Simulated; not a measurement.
# TmBa, PBE: a self-consistent calculation at fixed positions

Program: an electronic-structure code (development build), plane waves with its own PAW datasets. The cell is a known structure type with other elements put in, then strained and with its atoms displaced. It was generated, and needn't be a real material.

## Input

Lengths are in Å, energies in eV and positions fractional. Keys for the starting density, mixing and convergence are left out.

```yaml
crystal:
  lattice:
    - [4.022514, 0.150491, -0.119652]
    - [0.150491, 3.794465, 0.066211]
    - [-0.119652, 0.066211, 4.090285]
  atoms:
    - { symbol: Tm, position: [0.491072, 0.505127, 0.517968] }
    - { symbol: Ba, position: [0.016522, 0.980223, 0.980142] }
kpoints:
  mp_grid: { grid: [5, 5, 5], shift: [0.0, 0.0, 0.0] }
magnetization:
  spin_polarized: false
scf:
  occupations: { method: fermi_dirac }
  lower_state_search: "off"
hamiltonian:
  pseudopotentials: { kind: paw }
  xc: pbe
basis:
  ecutwfc: 420
```

## Result

- Free energy: -18859.8388 eV per cell, -9429.9194 eV per atom (its zero depends on the PAW datasets)
- Energy extrapolated to zero smearing: -18859.6398 eV per cell
- Valence electrons: 33
- k-points at the start of the run: 63
- Spin: not polarised

Electrons near each atom are the smooth valence density's integral over a sphere (radii in Å: Tm 1.40, Ba 1.40). The spheres may overlap, only waves up to 11 Å⁻¹ are summed, and the values aren't ionic charges.

| Atom | Electrons |
|---|---|
| Tm 1 | 20.99 |
| Ba 2 | 7.56 |

Long-wave Fourier components of the smooth valence density, as its integral over the cell times exp(-iG·r), in electrons:

| h k l | d, Å | Re | Im |
|---|---|---|---|
| 0 0 1 | 4.083 | -12.9 | 2.72 |
| 1 0 0 | 4.008 | -12.9 | -1.56 |
| 0 1 0 | 3.784 | -12.9 | 1.17 |
| 1 0 -1 | 2.951 | 18.5 | 1.90 |
| 1 1 0 | 2.866 | 18.4 | 0.43 |
| 0 1 1 | 2.828 | 17.9 | -1.47 |
| 1 0 1 | 2.777 | 17.9 | -0.79 |
| 0 1 -1 | 2.726 | 17.6 | 1.20 |
| 1 -1 0 | 2.650 | 17.1 | 0.70 |
| 1 1 -1 | 2.363 | -11.5 | -2.03 |
| 1 1 1 | 2.329 | -11.5 | 1.45 |
| 1 -1 -1 | 2.293 | -11.3 | -3.23 |
| 1 -1 1 | 2.158 | -11.2 | 0.16 |
| 0 0 2 | 2.041 | 12.8 | -2.43 |

This state isn't known to be the ground state.
